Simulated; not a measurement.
# Os2Ge2Sm, PBE: a self-consistent calculation at fixed positions

Program: an electronic-structure code (development build), plane waves with its own PAW datasets. The cell is a known structure type with other elements put in, then strained and with its atoms displaced. It was generated, and needn't be a real material.

## Input

Lengths are in Å, energies in eV and positions fractional. Keys for the starting density, mixing and convergence are left out.

```yaml
crystal:
  lattice:
    - [0.049113, 4.283706, 0.002227]
    - [4.302636, 0.049113, 0.021923]
    - [2.149951, 2.163776, -5.022365]
  atoms:
    - { symbol: Os, position: [0.739571, 0.311038, 0.497618] }
    - { symbol: Os, position: [0.264746, 0.727747, 0.500223] }
    - { symbol: Ge, position: [0.375009, 0.383361, 0.264554] }
    - { symbol: Ge, position: [0.653312, 0.594306, 0.824849] }
    - { symbol: Sm, position: [0.062094, 0.01816, 0.973443] }
kpoints:
  mp_grid: { grid: [5, 5, 4], shift: [0.5, 0.0, 0.5] }
magnetization:
  spin_polarized: false
scf:
  occupations: { method: fermi_dirac }
  lower_state_search: "off"
hamiltonian:
  pseudopotentials: { kind: paw }
  xc: pbe
basis:
  ecutwfc: 420
```

## Result

- Free energy: -39599.3237 eV per cell, -7919.8647 eV per atom (its zero depends on the PAW datasets)
- Energy extrapolated to zero smearing: -39598.9357 eV per cell
- Valence electrons: 76
- k-points at the start of the run: 50
- Spin: not polarised

Electrons near each atom are the smooth valence density's integral over a sphere (radii in Å: Os 1.40, Ge 1.40, Sm 1.40). The spheres may overlap, only waves up to 11 Å⁻¹ are summed, and the values aren't ionic charges.

| Atom | Electrons |
|---|---|
| Os 1 | 14.87 |
| Os 2 | 14.89 |
| Ge 3 | 13.80 |
| Ge 4 | 13.35 |
| Sm 5 | 13.72 |

Long-wave Fourier components of the smooth valence density, as its integral over the cell times exp(-iG·r), in electrons:

| h k l | d, Å | Re | Im |
|---|---|---|---|
| 0 0 1 | 5.034 | -9.34 | 0.63 |
| 0 1 0 | 3.970 | -12.5 | -1.74 |
| 1 0 0 | 3.942 | -5.91 | -2.85 |
| 0 1 1 | 3.941 | 0.27 | 3.39 |
| 1 0 1 | 3.940 | -5.46 | 4.55 |
| 1 1 1 | 3.070 | 8.65 | -6.36 |
| 1 -1 0 | 3.001 | 9.97 | -7.24 |
| 0 1 -1 | 2.659 | 19.2 | 0.15 |
| 1 0 -1 | 2.643 | 18.6 | -1.85 |
| 1 0 2 | 2.641 | 10.4 | -3.78 |
| 0 1 2 | 2.633 | 11.4 | -2.18 |
| 1 1 0 | 2.631 | 22.4 | -5.64 |
| 1 1 2 | 2.612 | 27.4 | -6.40 |
| 1 -1 1 | 2.585 | 27.7 | -2.10 |

This state isn't known to be the ground state.
